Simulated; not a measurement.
# Na2O2Pt, PBE: a self-consistent calculation at fixed positions

Program: an electronic-structure code (development build), plane waves with its own PAW datasets. The cell matches entry 1539405 of the Crystallography Open Database, at 1.028 times its volume per atom.

## Input

Lengths are in Å, energies in eV and positions fractional. Keys for the starting density, mixing and convergence are left out.

```yaml
crystal:
  lattice:
    - [0.0, 3.148116, 0.0]
    - [4.627802, 0.0, 0.0]
    - [2.313901, 1.574058, -4.838753]
  atoms:
    - { symbol: Na, position: [0.32, 0.32, 0.36] }
    - { symbol: Na, position: [0.68, 0.68, 0.64] }
    - { symbol: O, position: [0.36, 0.86, 0.28] }
    - { symbol: O, position: [0.64, 0.14, 0.72] }
    - { symbol: Pt, position: [0.0, 0.0, 0.0] }
kpoints:
  mp_grid: { grid: [6, 4, 4], shift: [0.5, 0.0, 0.5] }
magnetization:
  spin_polarized: false
scf:
  occupations: { method: fermi_dirac }
  lower_state_search: "off"
hamiltonian:
  pseudopotentials: { kind: paw }
  xc: pbe
basis:
  ecutwfc: 420
```

## Result

- Free energy: -16631.2157 eV per cell, -3326.2431 eV per atom (its zero depends on the PAW datasets)
- Energy extrapolated to zero smearing: -16631.2157 eV per cell
- Valence electrons: 48
- k-points at the start of the run: 30
- Spin: not polarised

Electrons near each atom are the smooth valence density's integral over a sphere (radii in Å: Na 1.40, O 0.95, Pt 1.40). The spheres may overlap, only waves up to 11 Å⁻¹ are summed, and the values aren't ionic charges.

| Atom | Electrons |
|---|---|
| Na 1 | 8.43 |
| Na 2 | 8.43 |
| O 3 | 5.65 |
| O 4 | 5.65 |
| Pt 5 | 17.13 |

Long-wave Fourier components of the smooth valence density, as its integral over the cell times exp(-iG·r), in electrons:

| h k l | d, Å | Re | Im |
|---|---|---|---|
| 0 0 1 | 4.839 | 2.61 | 0.00 |
| 0 1 0 | 4.175 | 13.9 | 0.00 |
| 0 1 1 | 4.175 | 13.9 | 0.00 |
| 1 0 0 | 2.994 | -0.49 | 0.00 |
| 1 0 1 | 2.994 | -0.49 | 0.00 |
| 0 1 2 | 2.646 | 14.5 | 0.00 |
| 0 1 -1 | 2.646 | 14.5 | 0.00 |
| 1 1 1 | 2.603 | 13.8 | 0.00 |
| 1 -1 0 | 2.603 | 13.8 | 0.00 |
| 0 0 2 | 2.419 | -0.57 | 0.00 |
| 0 2 1 | 2.314 | 26.4 | 0.00 |
| 1 1 0 | 2.292 | 1.93 | 0.00 |
| 1 1 2 | 2.292 | 1.93 | 0.00 |
| 1 -1 1 | 2.292 | 1.93 | 0.00 |

This state isn't known to be the ground state.
